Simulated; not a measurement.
# NaO2Rh, r2SCAN with spin-orbit coupling: a self-consistent calculation at fixed positions

Program: an electronic-structure code (development build), plane waves with its own PAW datasets. The cell matches entry 1540092 of the Crystallography Open Database, at 1.046 times its volume per atom.

## Input

Lengths are in Å, energies in eV and positions fractional. Keys for the starting density, mixing and convergence are left out.

```yaml
crystal:
  lattice:
    - [3.143925, 0.0, 0.0]
    - [-1.571962, 2.722721, 0.0]
    - [0.0, -1.815144, 5.254083]
  atoms:
    - { symbol: Na, position: [0.0, 0.0, 0.0] }
    - { symbol: O, position: [0.234, 0.468, 0.702] }
    - { symbol: O, position: [0.766, 0.532, 0.298] }
    - { symbol: Rh, position: [0.5, 0.0, 0.5], spin: 1, spin_axis: [0.0, -0.32654, 0.94518] }
kpoints:
  mp_grid: { grid: [7, 7, 4], shift: [0.0, 0.0, 0.0] }
magnetization:
  noncollinear: true
  spin_orbit: true
scf:
  occupations: { method: cold, width: 0.1183 }
hamiltonian:
  pseudopotentials: { kind: paw_fr }
  xc: r2scan
basis:
  ecutwfc: 500
```

## Result

- Free energy: -9034.2264 eV per cell, -2258.5566 eV per atom (its zero depends on the PAW datasets)
- Energy extrapolated to zero smearing: -9034.2264 eV per cell
- Valence electrons: 38
- k-points at the start of the run: 60
- Spin: spinor wavefunctions, with every site's spin moment under 0.01 μB

Electrons near each atom are the smooth valence density's integral over a sphere (radii in Å: Na 1.40, O 0.95, Rh 1.40). The spheres may overlap, only waves up to 11 Å⁻¹ are summed, and the values aren't ionic charges.

| Atom | Electrons |
|---|---|
| Na 1 | 8.45 |
| O 2 | 5.68 |
| O 3 | 5.68 |
| Rh 4 | 16.41 |

Long-wave Fourier components of the smooth valence density, as its integral over the cell times exp(-iG·r), in electrons:

| h k l | d, Å | Re | Im |
|---|---|---|---|
| 0 0 1 | 5.254 | -9.65 | 0.00 |
| 0 1 -1 | 2.683 | -2.46 | 0.00 |
| 1 0 0 | 2.683 | -2.46 | 0.00 |
| 1 -1 0 | 2.683 | -2.46 | 0.00 |
| 0 0 2 | 2.627 | 8.92 | 0.00 |
| 0 1 0 | 2.574 | 7.64 | 0.00 |
| 1 0 -1 | 2.574 | 7.64 | 0.00 |
| 1 -1 1 | 2.574 | 7.64 | 0.00 |
| 1 0 1 | 2.240 | 20.0 | 0.00 |
| 1 -1 -1 | 2.240 | 20.0 | 0.00 |
| 0 1 -2 | 2.240 | 20.0 | 0.00 |
| 0 1 1 | 2.061 | 1.37 | 0.00 |
| 1 0 -2 | 2.061 | 1.37 | 0.00 |
| 1 -1 2 | 2.061 | 1.37 | 0.00 |

This state isn't known to be the ground state.
